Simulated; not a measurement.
# LaCuGa3, PBE0: a self-consistent calculation at fixed positions

Program: an electronic-structure code (development build), plane waves with its own PAW datasets. The cell is strained, with displaced atoms. It was generated, and needn't be a real material.

## Input

Lengths are in Å, energies in eV and positions fractional. Keys for the starting density, mixing and convergence are left out.

```yaml
crystal:
  lattice:
    - [-0.006816, 4.121586, -0.040529]
    - [4.282151, -0.006816, 0.001697]
    - [2.135598, 2.106811, -5.105038]
  atoms:
    - { symbol: La, position: [0.167462, 0.126321, 0.736803] }
    - { symbol: Cu, position: [0.528001, 0.514542, 0.946286] }
    - { symbol: Ga, position: [0.875462, 0.410202, 0.213266] }
    - { symbol: Ga, position: [0.334886, 0.86409, 0.264478] }
    - { symbol: Ga, position: [0.75091, 0.734978, 0.496258] }
kpoints:
  mp_grid: { grid: [3, 3, 2], shift: [0, 0, 0] }
magnetization:
  spin_polarized: false
scf:
  occupations: { method: fermi_dirac }
hamiltonian:
  pseudopotentials: { kind: paw }
  xc: pbe0
basis:
  ecutwfc: 420
```

## Result

The hybrid ran on the mesh above. Its free energy and density were then corrected to a 5×5×4 mesh, by adding the change that a PBE run showed between the two meshes.

- Free energy: -24230.2805 eV per cell, -4846.0561 eV per atom (its zero depends on the PAW datasets)
- Valence electrons: 69
- k-points at the start of the run: 10
- Spin: not polarised

Electrons near each atom are the smooth valence density's integral over a sphere (radii in Å: La 1.40, Cu 1.40, Ga 1.40). The spheres may overlap, only waves up to 11 Å⁻¹ are summed, and the values aren't ionic charges.

| Atom | Electrons |
|---|---|
| La 1 | 8.25 |
| Cu 2 | 18.84 |
| Ga 3 | 12.22 |
| Ga 4 | 12.30 |
| Ga 5 | 12.54 |

Long-wave Fourier components of the smooth valence density, as its integral over the cell times exp(-iG·r), in electrons:

| h k l | d, Å | Re | Im |
|---|---|---|---|
| 0 0 1 | 5.085 | 5.95 | -9.23 |
| 0 1 0 | 3.948 | -15.0 | 9.91 |
| 0 1 1 | 3.946 | -10.9 | -10.1 |
| 1 0 1 | 3.846 | -10.6 | -9.09 |
| 1 0 0 | 3.794 | -10.9 | 6.56 |
| 1 -1 0 | 2.974 | 9.46 | -6.76 |
| 1 1 1 | 2.965 | 9.35 | -0.82 |
| 0 1 -1 | 2.659 | -18.4 | -7.77 |
| 0 1 2 | 2.657 | -17.4 | 4.59 |
| 1 0 2 | 2.643 | -11.5 | 2.63 |
| 1 0 -1 | 2.593 | -11.5 | 0.64 |
| 1 -1 1 | 2.584 | 0.86 | 22.7 |
| 1 1 2 | 2.576 | 1.35 | 23.4 |
| 1 -1 -1 | 2.551 | 5.27 | -23.3 |

This state isn't known to be the ground state.
